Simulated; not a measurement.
# Ba2F2Zn2Si2, a composed functional: a self-consistent calculation at fixed positions

Program: an electronic-structure code (development build), plane waves with its own PAW datasets. The cell is a known structure type with other elements put in, at an estimated volume, with no exact symmetry. It was generated, and needn't be a real material.

## Input

Lengths are in Å, energies in eV and positions fractional. Keys for the starting density, mixing and convergence are left out.

```yaml
crystal:
  lattice:
    - [4.08476353, 0.01646526, -0.05149564]
    - [0.01646526, 4.08231589, -0.00502505]
    - [-0.11346013, -0.01107114, 9.25043657]
  atoms:
    - { symbol: Ba, position: [0.746986, 0.72009, 0.348428] }
    - { symbol: Ba, position: [0.291585, 0.252333, 0.634594] }
    - { symbol: F, position: [0.175802, 0.746146, 0.527032] }
    - { symbol: F, position: [0.752031, 0.257447, 0.507397] }
    - { symbol: Zn, position: [0.283338, 0.710171, 0.991739] }
    - { symbol: Zn, position: [0.706544, 0.244057, 0.020269] }
    - { symbol: Si, position: [0.259449, 0.264852, 0.181433] }
    - { symbol: Si, position: [0.722565, 0.724149, 0.835731] }
kpoints:
  mp_grid: { grid: [3, 3, 1], shift: [0, 0, 0] }
magnetization:
  spin_polarized: false
scf:
  occupations: { method: fermi_dirac }
hamiltonian:
  pseudopotentials: { kind: paw }
  xc: { exchange: pbesol, correlation: pbesol, exx: { coeff: 0.238 } }
basis:
  ecutwfc: 420
```

## Result

The hybrid ran on the mesh above. Its free energy and density were then corrected to a 5×5×2 mesh, by adding the change that a PBEsol run showed between the two meshes.

- Free energy: -21223.4648 eV per cell, -2652.9331 eV per atom (its zero depends on the PAW datasets)
- Valence electrons: 66
- k-points at the start of the run: 5
- Spin: not polarised

Electrons near each atom are the smooth valence density's integral over a sphere (radii in Å: Ba 1.40, F 0.96, Zn 1.40, Si 1.40). The spheres may overlap, only waves up to 11 Å⁻¹ are summed, and the values aren't ionic charges.

| Atom | Electrons |
|---|---|
| Ba 1 | 7.46 |
| Ba 2 | 7.57 |
| F 3 | 6.82 |
| F 4 | 6.82 |
| Zn 5 | 11.38 |
| Zn 6 | 11.37 |
| Si 7 | 3.24 |
| Si 8 | 3.20 |

Long-wave Fourier components of the smooth valence density, as its integral over the cell times exp(-iG·r), in electrons:

| h k l | d, Å | Re | Im |
|---|---|---|---|
| 0 0 1 | 9.248 | 1.68 | -0.13 |
| 0 0 2 | 4.624 | 26.7 | -4.28 |
| 1 0 0 | 4.084 | -3.74 | 0.62 |
| 0 1 0 | 4.082 | -4.11 | -0.48 |
| 1 0 -1 | 3.771 | -13.2 | -0.05 |
| 0 1 -1 | 3.738 | -3.13 | 0.09 |
| 0 1 1 | 3.731 | 0.67 | 0.87 |
| 1 0 1 | 3.702 | -0.04 | -0.77 |
| 1 0 -2 | 3.099 | 5.68 | -0.32 |
| 0 0 3 | 3.083 | 10.3 | 3.06 |
| 0 1 -2 | 3.064 | 8.50 | 0.03 |
| 0 1 2 | 3.057 | -12.1 | -1.68 |
| 1 0 2 | 3.024 | -7.81 | 0.23 |
| 1 1 0 | 2.899 | 18.2 | 5.16 |

This state isn't known to be the ground state.
